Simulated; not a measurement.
# Ag, r2SCAN: a self-consistent calculation at fixed positions

Program: an electronic-structure code (development build), plane waves with its own PAW datasets. The system is an isolated atom, molecule or cluster in a periodic box.

## Input

Lengths are in Å, energies in eV and positions fractional. Keys for the starting density, mixing and convergence are left out.

```yaml
crystal:
  lattice:
    - [8.401756, 0.0, 0.0]
    - [0.0, 8.756559, 0.0]
    - [0.0, 0.0, 8.501209]
  atoms:
    - { symbol: Ag, position: [0.385822, 0.930208, 0.770053] }
kpoints:
  mp_grid: { grid: [1, 1, 1], shift: [0.0, 0.0, 0.0] }
magnetization:
  spin_polarized: false
scf:
  occupations: { method: fermi_dirac, width: 0.0169 }
  lower_state_search: "off"
hamiltonian:
  pseudopotentials: { kind: paw }
  xc: r2scan
basis:
  ecutwfc: 500
```

## Result

- Free energy: -7600.7535 eV per cell, -7600.7535 eV per atom (its zero depends on the PAW datasets)
- Energy extrapolated to zero smearing: -7600.7418 eV per cell
- Valence electrons: 19
- k-points at the start of the run: 1
- Spin: not polarised

Electrons near each atom are the smooth valence density's integral over a sphere (radii in Å: Ag 1.40). The spheres may overlap, only waves up to 11 Å⁻¹ are summed, and the values aren't ionic charges.

| Atom | Electrons |
|---|---|
| Ag 1 | 17.80 |

Long-wave Fourier components of the smooth valence density, as its integral over the cell times exp(-iG·r), in electrons:

| h k l | d, Å | Re | Im |
|---|---|---|---|
| 0 1 0 | 8.757 | 16.3 | 7.63 |
| 0 0 1 | 8.501 | 2.25 | 17.8 |
| 1 0 0 | 8.402 | -13.5 | -11.8 |
| 0 1 1 | 6.099 | -5.23 | 16.2 |
| 0 1 -1 | 6.099 | 9.09 | -14.4 |
| 1 1 0 | 6.062 | -6.85 | -15.5 |
| 1 -1 0 | 6.062 | -16.3 | -4.68 |
| 1 0 1 | 5.976 | 9.44 | -14.0 |
| 1 0 -1 | 5.976 | -12.6 | 11.3 |
| 1 1 1 | 4.936 | 13.8 | -8.30 |
| 1 1 -1 | 4.936 | -15.5 | 4.59 |
| 1 -1 1 | 4.936 | 2.45 | -15.9 |
| 1 -1 -1 | 4.936 | -6.35 | 14.8 |
| 0 2 0 | 4.378 | 9.90 | 11.9 |

This state isn't known to be the ground state.
